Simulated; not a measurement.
# NiCl6Pt, PBE: a self-consistent calculation at fixed positions

Program: an electronic-structure code (development build), plane waves with its own PAW datasets. The cell is a known structure type with other elements put in, at an estimated volume. It was generated, and needn't be a real material.

## Input

Lengths are in Å, energies in eV and positions fractional. Keys for the starting density, mixing and convergence are left out.

```yaml
crystal:
  lattice:
    - [6.294477, 0.0, 0.0]
    - [-3.147239, 5.451183, 0.0]
    - [-3.147239, 1.817061, 5.822072]
  atoms:
    - { symbol: Ni, position: [0.5, 0.5, 0.5] }
    - { symbol: Cl, position: [0.242, 0.118, 0.751] }
    - { symbol: Cl, position: [0.882, 0.373, 0.751] }
    - { symbol: Cl, position: [0.627, 0.758, 0.751] }
    - { symbol: Cl, position: [0.758, 0.882, 0.249] }
    - { symbol: Cl, position: [0.118, 0.627, 0.249] }
    - { symbol: Cl, position: [0.373, 0.242, 0.249] }
    - { symbol: Pt, position: [0.0, 0.0, 0.0] }
kpoints:
  mp_grid: { grid: [4, 4, 3], shift: [0.0, 0.0, 0.5] }
magnetization:
  spin_polarized: false
scf:
  occupations: { method: fermi_dirac }
  lower_state_search: "off"
hamiltonian:
  pseudopotentials: { kind: paw }
  xc: pbe
basis:
  ecutwfc: 420
```

## Result

- Free energy: -24842.1729 eV per cell, -3105.2716 eV per atom (its zero depends on the PAW datasets)
- Energy extrapolated to zero smearing: -24842.0337 eV per cell
- Valence electrons: 78
- k-points at the start of the run: 26
- Spin: not polarised

Electrons near each atom are the smooth valence density's integral over a sphere (radii in Å: Ni 1.38, Cl 1.28, Pt 1.40). The spheres may overlap, only waves up to 11 Å⁻¹ are summed, and the values aren't ionic charges.

| Atom | Electrons |
|---|---|
| Ni 1 | 17.05 |
| Cl 2 | 6.13 |
| Cl 3 | 6.13 |
| Cl 4 | 6.13 |
| Cl 5 | 6.13 |
| Cl 6 | 6.13 |
| Cl 7 | 6.13 |
| Pt 8 | 16.81 |

Long-wave Fourier components of the smooth valence density, as its integral over the cell times exp(-iG·r), in electrons:

| h k l | d, Å | Re | Im |
|---|---|---|---|
| 0 0 1 | 5.822 | -0.77 | 0.00 |
| 0 1 0 | 5.204 | -0.24 | 0.00 |
| 1 0 0 | 5.204 | -0.24 | 0.00 |
| 1 -1 -1 | 5.204 | -0.24 | 0.00 |
| 0 1 1 | 4.624 | 33.6 | 0.00 |
| 1 0 -1 | 4.624 | 33.6 | 0.00 |
| 1 -1 0 | 4.624 | 33.6 | 0.00 |
| 1 -1 -2 | 3.408 | 22.7 | 0.00 |
| 0 1 -1 | 3.408 | 22.7 | 0.00 |
| 1 0 1 | 3.408 | 22.7 | 0.00 |
| 1 -2 -1 | 3.147 | 14.5 | 0.00 |
| 2 -1 -1 | 3.147 | 14.5 | 0.00 |
| 1 1 0 | 3.147 | 14.5 | 0.00 |
| 0 1 2 | 2.941 | -3.42 | 0.00 |

This state isn't known to be the ground state.
